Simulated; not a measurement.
# HoSi2Mn2, PBE: a self-consistent calculation at fixed positions

Program: an electronic-structure code (development build), plane waves with its own PAW datasets. The cell is strained, with displaced atoms. It was generated, and needn't be a real material.

## Input

Lengths are in Å, energies in eV and positions fractional. Keys for the starting density, mixing and convergence are left out.

```yaml
crystal:
  lattice:
    - [0.140205, 3.849783, -0.070369]
    - [3.970698, 0.140205, -0.103298]
    - [2.193183, 2.088819, -5.149135]
  atoms:
    - { symbol: Ho, position: [0.000299, 0.006109, 0.987348] }
    - { symbol: Si, position: [0.363259, 0.360515, 0.264028] }
    - { symbol: Si, position: [0.603977, 0.614662, 0.746217] }
    - { symbol: Mn, position: [0.722007, 0.243358, 0.522949] }
    - { symbol: Mn, position: [0.247388, 0.742017, 0.499326] }
kpoints:
  mp_grid: { grid: [5, 5, 4], shift: [0.5, 0.5, 0.5] }
magnetization:
  spin_polarized: false
scf:
  occupations: { method: fermi_dirac }
  lower_state_search: "off"
hamiltonian:
  pseudopotentials: { kind: paw }
  xc: pbe
basis:
  ecutwfc: 420
```

## Result

- Free energy: -20388.3901 eV per cell, -4077.6780 eV per atom (its zero depends on the PAW datasets)
- Energy extrapolated to zero smearing: -20387.9769 eV per cell
- Valence electrons: 59
- k-points at the start of the run: 50
- Spin: not polarised

Electrons near each atom are the smooth valence density's integral over a sphere (radii in Å: Ho 1.40, Si 1.40, Mn 1.40). The spheres may overlap, only waves up to 11 Å⁻¹ are summed, and the values aren't ionic charges.

| Atom | Electrons |
|---|---|
| Ho 1 | 19.00 |
| Si 2 | 3.83 |
| Si 3 | 3.96 |
| Mn 4 | 15.02 |
| Mn 5 | 15.02 |

Long-wave Fourier components of the smooth valence density, as the integral over the cell of the density times exp(-iG·r), in electrons:

| h k l | d, Å | Re | Im |
|---|---|---|---|
| 0 0 1 | 5.055 | -8.84 | 3.25 |
| 0 1 1 | 3.752 | 14.9 | 0.47 |
| 1 0 1 | 3.632 | 13.1 | 1.02 |
| 0 1 0 | 3.624 | 12.8 | -0.78 |
| 1 0 0 | 3.550 | 10.9 | -0.45 |
| 1 1 1 | 2.859 | -5.19 | -0.65 |
| 1 -1 0 | 2.665 | -5.28 | -0.48 |
| 0 1 2 | 2.634 | 10.5 | 1.78 |
| 1 0 2 | 2.577 | 14.3 | 1.88 |
| 1 1 2 | 2.558 | 30.3 | 1.42 |
| 0 0 2 | 2.527 | 28.5 | -0.58 |
| 0 1 -1 | 2.504 | 11.3 | -1.42 |
| 1 0 -1 | 2.491 | 15.3 | -0.36 |
| 1 1 0 | 2.425 | 29.0 | 2.05 |

This state isn't known to be the ground state. Spin polarisation was switched off, and a magnetic state may lie much lower.
